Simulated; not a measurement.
# S4Al2Cu2, a composed functional: a self-consistent calculation at fixed positions

Program: an electronic-structure code (development build), plane waves with its own PAW datasets. The cell matches entry 1542201 of the Crystallography Open Database, at 0.992 times its volume per atom.

## Input

Lengths are in Å, energies in eV and positions fractional. Keys for the starting density, mixing and convergence are left out.

```yaml
crystal:
  lattice:
    - [0.0, 5.297224, 0.0]
    - [5.297224, 0.0, 0.0]
    - [2.648612, 2.648612, -5.195508]
  atoms:
    - { symbol: S, position: [0.375, 0.395, 0.75] }
    - { symbol: S, position: [0.605, 0.125, 0.25] }
    - { symbol: S, position: [0.875, 0.855, 0.75] }
    - { symbol: S, position: [0.145, 0.625, 0.25] }
    - { symbol: Al, position: [0.5, 0.5, 0.0] }
    - { symbol: Al, position: [0.25, 0.75, 0.5] }
    - { symbol: Cu, position: [0.0, 0.0, 0.0] }
    - { symbol: Cu, position: [0.75, 0.25, 0.5] }
kpoints:
  mp_grid: { grid: [2, 2, 2], shift: [0, 0, 0] }
magnetization:
  spin_polarized: false
scf:
  occupations: { method: fermi_dirac }
hamiltonian:
  pseudopotentials: { kind: paw }
  xc:
    exchange: pbe
    correlation: pbe
    exx: { coeff: 0.384, omega: 0.196 }
basis:
  ecutwfc: 420
```

## Result

The hybrid ran on the mesh above. Its free energy and density were then corrected to a 4×4×4 mesh, by adding the change that a PBE run showed between the two meshes.

- Free energy: -17943.2994 eV per cell, -2242.9124 eV per atom (its zero depends on the PAW datasets)
- Valence electrons: 68
- k-points at the start of the run: 4
- Spin: not polarised

Electrons near each atom are the smooth valence density's integral over a sphere (radii in Å: S 1.32, Al 1.40, Cu 1.40). The spheres may overlap, only waves up to 11 Å⁻¹ are summed, and the values aren't ionic charges.

| Atom | Electrons |
|---|---|
| S 1 | 5.61 |
| S 2 | 5.61 |
| S 3 | 5.61 |
| S 4 | 5.61 |
| Al 5 | 2.69 |
| Al 6 | 2.69 |
| Cu 7 | 18.72 |
| Cu 8 | 18.72 |

Long-wave Fourier components of the smooth valence density, as its integral over the cell times exp(-iG·r), in electrons:

| h k l | d, Å | Re | Im |
|---|---|---|---|
| 0 1 0 | 4.719 | 14.7 | -14.7 |
| 0 1 1 | 4.719 | 14.7 | 14.7 |
| 1 0 0 | 4.719 | 14.7 | 14.7 |
| 1 0 1 | 4.719 | 14.7 | -14.7 |
| 1 1 0 | 3.038 | 30.4 | 10.9 |
| 1 1 2 | 3.038 | 30.4 | -10.9 |
| 1 -1 1 | 3.038 | 30.4 | 10.9 |
| 1 -1 -1 | 3.038 | 30.4 | -10.9 |
| 0 1 2 | 2.899 | 14.6 | -14.6 |
| 0 1 -1 | 2.899 | 14.6 | 14.6 |
| 1 0 2 | 2.899 | 14.6 | 14.6 |
| 1 0 -1 | 2.899 | 14.6 | -14.6 |
| 0 2 1 | 2.649 | 20.0 | 0.00 |
| 2 0 1 | 2.649 | 20.0 | 0.00 |

This state isn't known to be the ground state.
